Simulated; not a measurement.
# Ni2P2, r2SCAN: a self-consistent calculation at fixed positions

Program: an electronic-structure code (development build), plane waves with its own PAW datasets. The cell is a known structure type with other elements put in, at an estimated volume. It was generated, and needn't be a real material.

## Input

Lengths are in Å, energies in eV and positions fractional. Keys for the starting density, mixing and convergence are left out.

```yaml
crystal:
  lattice:
    - [2.70726003, 2.70726003, 0.0]
    - [-2.70726003, 2.70726003, 0.0]
    - [0.0, 0.0, 5.41452006]
  symmetry: { detect: false, time_reversal: true }
  atoms:
    - { symbol: Ni, position: [0.0, 0.0, 0.0], spin: 3.0 }
    - { symbol: Ni, position: [0.5, 0.5, 0.5], spin: 3.0 }
    - { symbol: P, position: [0.5, 0.0, 0.25] }
    - { symbol: P, position: [0.0, 0.5, 0.75] }
kpoints:
  mp_grid: { grid: [5, 5, 4], shift: [0.0, 0.0, 0.5] }
magnetization:
  spin_polarized: true
scf:
  occupations: { method: fermi_dirac, width: 0.0143 }
hamiltonian:
  pseudopotentials: { kind: paw }
  xc: r2scan
basis:
  ecutwfc: 500
```

## Result

- Free energy: -13208.3058 eV per cell, -3302.0764 eV per atom (its zero depends on the PAW datasets)
- Energy extrapolated to zero smearing: -13208.3044 eV per cell
- Valence electrons: 46
- k-points at the start of the run: 50
- Spin: collinear, with every site's spin moment under 0.01 μB

Electrons near each atom are the smooth valence density's integral over a sphere (radii in Å: Ni 1.38, P 1.39). The spheres may overlap, only waves up to 11 Å⁻¹ are summed, and the values aren't ionic charges.

| Atom | Electrons |
|---|---|
| Ni 1 | 17.59 |
| Ni 2 | 17.59 |
| P 3 | 4.39 |
| P 4 | 4.39 |

Long-wave Fourier components of the smooth valence density, as its integral over the cell times exp(-iG·r), in electrons:

| h k l | d, Å | Re | Im |
|---|---|---|---|
| 0 1 1 | 3.126 | 27.6 | -3.70 |
| 0 1 -1 | 3.126 | 27.6 | 3.70 |
| 1 0 1 | 3.126 | 27.6 | 3.70 |
| 1 0 -1 | 3.126 | 27.6 | -3.70 |
| 0 0 2 | 2.707 | 23.1 | 0.00 |
| 1 1 0 | 2.707 | 23.1 | 0.00 |
| 1 -1 0 | 2.707 | 23.1 | 0.00 |
| 0 2 0 | 1.914 | 20.6 | 0.00 |
| 1 1 2 | 1.914 | 20.6 | 0.00 |
| 1 1 -2 | 1.914 | 20.6 | 0.00 |
| 1 -1 2 | 1.914 | 20.6 | 0.00 |
| 1 -1 -2 | 1.914 | 20.6 | 0.00 |
| 2 0 0 | 1.914 | 20.6 | 0.00 |
| 0 1 3 | 1.633 | 17.2 | -0.29 |

This state isn't known to be the ground state.
